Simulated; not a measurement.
# Si, a composed functional: a self-consistent calculation at fixed positions

Program: an electronic-structure code (development build), plane waves with its own PAW datasets. The cell is a known structure type with other elements put in, then strained and with its atoms displaced. It was generated, and needn't be a real material.

## Input

Lengths are in Å, energies in eV and positions fractional. Keys for the starting density, mixing and convergence are left out.

```yaml
crystal:
  lattice:
    - [-0.007036, 2.006342, 2.011056]
    - [2.001002, -0.011214, 2.015233]
    - [1.995678, 2.005196, -0.00589]
  atoms:
    - { symbol: Si, position: [0.024767, 0.974324, 0.088661] }
kpoints:
  mp_grid: { grid: [8, 8, 8], shift: [0.5, 0.5, 0.0] }
magnetization:
  spin_polarized: false
scf:
  occupations: { method: fermi_dirac }
  lower_state_search: "off"
hamiltonian:
  pseudopotentials: { kind: paw }
  xc: { exchange: r2scan, correlation: pbe }
basis:
  ecutwfc: 500
```

## Result

- Free energy: -638.0781 eV per cell, -638.0781 eV per atom (its zero depends on the PAW datasets)
- Energy extrapolated to zero smearing: -638.0701 eV per cell
- Valence electrons: 4
- k-points at the start of the run: 256
- Spin: not polarised

Electrons near each atom are the smooth valence density's integral over a sphere (radii in Å: Si 1.40). The spheres may overlap, only waves up to 11 Å⁻¹ are summed, and the values aren't ionic charges.

| Atom | Electrons |
|---|---|
| Si 1 | 3.13 |

Long-wave Fourier components of the smooth valence density, as its integral over the cell times exp(-iG·r), in electrons:

| h k l | d, Å | Re | Im |
|---|---|---|---|
| 0 1 0 | 2.329 | 0.28 | 0.05 |
| 1 0 0 | 2.322 | 0.27 | -0.04 |
| 0 0 1 | 2.320 | 0.23 | -0.14 |
| 1 1 1 | 2.311 | 0.22 | -0.14 |
| 1 1 0 | 2.016 | -0.03 | 0.00 |
| 1 0 1 | 2.011 | -0.02 | 0.02 |
| 0 1 1 | 2.002 | -0.03 | 0.01 |
| 0 1 -1 | 1.427 | -0.11 | -0.10 |
| 1 -1 0 | 1.423 | -0.14 | 0.05 |
| 1 0 -1 | 1.421 | -0.14 | -0.06 |
| 2 1 1 | 1.420 | -0.11 | 0.10 |
| 1 2 1 | 1.420 | -0.14 | 0.06 |
| 1 1 2 | 1.415 | -0.07 | 0.13 |
| 1 2 0 | 1.217 | -0.11 | -0.02 |

This state isn't known to be the ground state.
